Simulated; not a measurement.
# Sr4Cl8, a composed functional: a self-consistent calculation at fixed positions

Program: an electronic-structure code (development build), plane waves with its own PAW datasets. The cell is strained, with displaced atoms. It was generated, and needn't be a real material.

## Input

Lengths are in Å, energies in eV and positions fractional. Keys for the starting density, mixing and convergence are left out.

```yaml
crystal:
  lattice:
    - [-7.247476, -0.02908, 0.088261]
    - [-0.088261, 0.061448, 7.003578]
    - [3.608688, 6.804186, 3.519106]
  atoms:
    - { symbol: Sr, position: [0.008876, 0.000579, 0.993119] }
    - { symbol: Sr, position: [0.520439, 0.437174, 0.03956] }
    - { symbol: Sr, position: [0.743627, 0.787303, 0.4773] }
    - { symbol: Sr, position: [0.210659, 0.250807, 0.492636] }
    - { symbol: Cl, position: [0.878332, 0.12099, 0.244192] }
    - { symbol: Cl, position: [0.379014, 0.628623, 0.236352] }
    - { symbol: Cl, position: [0.625684, 0.879638, 0.732199] }
    - { symbol: Cl, position: [0.123009, 0.377596, 0.724519] }
    - { symbol: Cl, position: [0.648984, 0.330151, 0.814804] }
    - { symbol: Cl, position: [0.120455, 0.873226, 0.751103] }
    - { symbol: Cl, position: [0.882096, 0.635326, 0.254915] }
    - { symbol: Cl, position: [0.372131, 0.138992, 0.261784] }
kpoints:
  mp_grid: { grid: [3, 3, 3], shift: [0.5, 0.0, 0.5] }
magnetization:
  spin_polarized: false
scf:
  occupations: { method: fermi_dirac }
  lower_state_search: "off"
hamiltonian:
  pseudopotentials: { kind: paw }
  xc: { exchange: b88, correlation: pbe }
total_charge: -2
basis:
  ecutwfc: 420
```

## Result

- Free energy: -22907.7839 eV per cell, -1908.9820 eV per atom (its zero depends on the PAW datasets)
- Energy extrapolated to zero smearing: -22907.6625 eV per cell
- Valence electrons: 98
- k-points at the start of the run: 14
- Spin: not polarised

Electrons near each atom are the smooth valence density's integral over a sphere (radii in Å: Sr 1.40, Cl 1.28). The spheres may overlap, only waves up to 11 Å⁻¹ are summed, and the values aren't ionic charges.

| Atom | Electrons |
|---|---|
| Sr 1 | 8.07 |
| Sr 2 | 8.13 |
| Sr 3 | 8.09 |
| Sr 4 | 8.09 |
| Cl 5 | 6.35 |
| Cl 6 | 6.28 |
| Cl 7 | 6.27 |
| Cl 8 | 6.30 |
| Cl 9 | 6.31 |
| Cl 10 | 6.29 |
| Cl 11 | 6.30 |
| Cl 12 | 6.32 |

Long-wave Fourier components of the smooth valence density, as its integral over the cell times exp(-iG·r), in electrons:

| h k l | d, Å | Re | Im |
|---|---|---|---|
| 0 0 1 | 6.758 | 0.75 | -3.73 |
| 1 0 -1 | 6.409 | -3.47 | -0.74 |
| 1 0 0 | 6.363 | 2.75 | 1.48 |
| 0 1 1 | 6.263 | -1.58 | -0.66 |
| 0 1 0 | 6.171 | 3.90 | -4.26 |
| 1 1 0 | 5.099 | 0.12 | 3.09 |
| 1 -1 -1 | 4.973 | -0.18 | -4.05 |
| 1 1 1 | 4.084 | 28.6 | 1.25 |
| 1 1 -1 | 4.056 | 28.0 | 2.13 |
| 1 -1 -2 | 4.042 | 17.0 | -0.21 |
| 1 -1 0 | 3.970 | 21.5 | 0.29 |
| 1 0 -2 | 3.841 | 4.02 | -0.21 |
| 0 1 2 | 3.820 | 1.63 | -0.40 |
| 1 0 1 | 3.811 | -2.11 | 4.16 |

This state isn't known to be the ground state.
